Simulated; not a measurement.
# Se4Ce2Ag2, LDA +U: a self-consistent calculation at fixed positions

Program: an electronic-structure code (development build), plane waves with its own PAW datasets. The cell is a known structure type with other elements put in, at an estimated volume. It was generated, and needn't be a real material.

## Input

Lengths are in Å, energies in eV and positions fractional. Keys for the starting density, mixing and convergence are left out.

```yaml
crystal:
  lattice:
    - [0.0, 8.013553, 0.0]
    - [8.013553, 0.0, 0.0]
    - [4.006776, 4.006776, -6.227761]
  atoms:
    - { symbol: Se, position: [0.77, 0.77, 0.46] }
    - { symbol: Se, position: [0.52, 0.02, 0.96] }
    - { symbol: Ce, position: [0.0, 0.0, 0.0], spin: 1.0 }
    - { symbol: Ce, position: [0.75, 0.25, 0.5], spin: -1.0 }
    - { symbol: Ag, position: [0.54, 0.54, 0.92] }
    - { symbol: Ag, position: [0.29, 0.79, 0.42] }
    - { symbol: Se, position: [0.23, 0.23, 0.54] }
    - { symbol: Se, position: [0.98, 0.48, 0.04] }
kpoints:
  mp_grid: { grid: [3, 3, 3], shift: [0.0, 0.0, 0.0] }
magnetization:
  spin_polarized: true
scf:
  occupations: { method: cold, width: 0.0261 }
hamiltonian:
  pseudopotentials: { kind: paw }
  xc: lda
  hubbard:
    projectors: all-electron-ortho-atomic
    sites:
      - { species: Ce, l: f, u_eff: 7.32 }
      - { species: Se, l: p, u_eff: 0.0 }
    v: [{ species: [Ce, Se], l: [f, p], v: 0.45, r_cut: 3.438 }]
basis:
  ecutwfc: 420
```

## Result

- Free energy: -49240.4608 eV per cell, -6155.0576 eV per atom (its zero depends on the PAW datasets)
- Energy extrapolated to zero smearing: -49240.4608 eV per cell
- Valence electrons: 126
- k-points at the start of the run: 14 (the crystal's symmetry wasn't imposed)
- Spin: collinear
- Total spin moment of the cell: about 0.0 μB

Electrons near each atom are the smooth valence density's integral over a sphere (radii in Å: Se 1.40, Ce 1.40, Ag 1.40). The spheres may overlap, only waves up to 11 Å⁻¹ are summed, and the values aren't ionic charges. The spin moments are the program's own, from other spheres that don't overlap.

| Atom | Electrons | Spin moment, μB |
|---|---|---|
| Se 1 | 14.86 | -0.01 |
| Se 2 | 14.85 | 0.01 |
| Ce 3 | 9.09 | 0.99 |
| Ce 4 | 9.09 | -0.99 |
| Ag 5 | 17.68 | 0.00 |
| Ag 6 | 17.68 | 0.00 |
| Se 7 | 14.84 | -0.01 |
| Se 8 | 14.84 | 0.01 |

Long-wave Fourier components of the smooth valence density, as its integral over the cell times exp(-iG·r), in electrons:

| h k l | d, Å | Re | Im |
|---|---|---|---|
| 0 1 0 | 6.739 | 0.52 | 8.00 |
| 1 0 0 | 6.739 | -8.00 | 0.52 |
| 0 1 1 | 6.739 | 0.52 | -8.00 |
| 1 0 1 | 6.739 | -8.00 | -0.52 |
| 1 1 0 | 4.191 | -10.3 | -14.7 |
| 1 -1 1 | 4.191 | -10.3 | 14.7 |
| 1 -1 -1 | 4.191 | -10.3 | -14.7 |
| 1 1 2 | 4.191 | -10.3 | 14.7 |
| 0 2 1 | 4.007 | 94.0 | 0.00 |
| 2 0 1 | 4.007 | 94.0 | 0.00 |
| 0 1 -1 | 3.686 | -23.5 | -3.93 |
| 1 0 -1 | 3.686 | -3.93 | 23.5 |
| 0 1 2 | 3.686 | -23.5 | 3.93 |
| 1 0 2 | 3.686 | -3.93 | -23.5 |

This state isn't known to be the ground state. An open f shell has many self-consistent states, and a run often ends in a higher one.
